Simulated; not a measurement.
# Sr2H2Ge2Ga2, PBE: a self-consistent calculation at fixed positions

Program: an electronic-structure code (development build), plane waves with its own PAW datasets. The cell is disordered. It was generated, and needn't be a real material.

## Input

Lengths are in Å, energies in eV and positions fractional. Keys for the starting density, mixing and convergence are left out.

```yaml
crystal:
  lattice:
    - [5.248269, 0.870386, -0.014466]
    - [0.492118, 5.570681, -0.087738]
    - [-0.487797, 0.263979, 5.853061]
  atoms:
    - { symbol: Sr, position: [0.929202, 0.196714, 0.726386] }
    - { symbol: Sr, position: [0.023467, 0.848437, 0.259969] }
    - { symbol: H, position: [0.423468, 0.95303, 0.600726] }
    - { symbol: H, position: [0.499382, 0.802722, 0.270698] }
    - { symbol: Ge, position: [0.218127, 0.596359, 0.826654] }
    - { symbol: Ge, position: [0.296661, 0.286993, 0.32316] }
    - { symbol: Ga, position: [0.489188, 0.045988, 0.968958] }
    - { symbol: Ga, position: [0.662817, 0.560414, 0.048301] }
kpoints:
  mp_grid: { grid: [4, 4, 3], shift: [0.5, 0.5, 0.5] }
magnetization:
  spin_polarized: false
scf:
  occupations: { method: fermi_dirac }
  lower_state_search: "off"
hamiltonian:
  pseudopotentials: { kind: paw }
  xc: pbe
basis:
  ecutwfc: 420
```

## Result

- Free energy: -23275.3135 eV per cell, -2909.4142 eV per atom (its zero depends on the PAW datasets)
- Energy extrapolated to zero smearing: -23275.2620 eV per cell
- Valence electrons: 76
- k-points at the start of the run: 24
- Spin: not polarised

Electrons near each atom are the smooth valence density's integral over a sphere (radii in Å: Sr 1.40, H 0.66, Ge 1.40, Ga 1.40). The spheres may overlap, only waves up to 11 Å⁻¹ are summed, and the values aren't ionic charges.

| Atom | Electrons |
|---|---|
| Sr 1 | 8.09 |
| Sr 2 | 8.13 |
| H 3 | 0.54 |
| H 4 | 0.59 |
| Ge 5 | 12.77 |
| Ge 6 | 12.66 |
| Ga 7 | 11.97 |
| Ga 8 | 11.95 |

Long-wave Fourier components of the smooth valence density, as its integral over the cell times exp(-iG·r), in electrons:

| h k l | d, Å | Re | Im |
|---|---|---|---|
| 0 0 1 | 5.856 | 20.3 | -1.77 |
| 0 1 0 | 5.411 | -4.68 | -3.78 |
| 1 0 0 | 5.133 | -6.10 | -13.0 |
| 1 1 0 | 4.305 | -5.89 | 6.74 |
| 0 1 1 | 4.061 | -5.93 | 6.42 |
| 1 0 -1 | 4.035 | -13.0 | 3.29 |
| 0 1 -1 | 3.893 | -1.22 | 10.9 |
| 1 0 1 | 3.706 | -13.1 | 11.5 |
| 1 1 -1 | 3.533 | -2.36 | -13.4 |
| 1 1 1 | 3.408 | -2.17 | 5.24 |
| 1 -1 0 | 3.328 | 2.29 | -1.52 |
| 1 -1 -1 | 3.001 | 6.91 | 16.0 |
| 0 0 2 | 2.928 | -4.80 | 12.5 |
| 1 -1 1 | 2.797 | -22.4 | -25.5 |

This state isn't known to be the ground state.
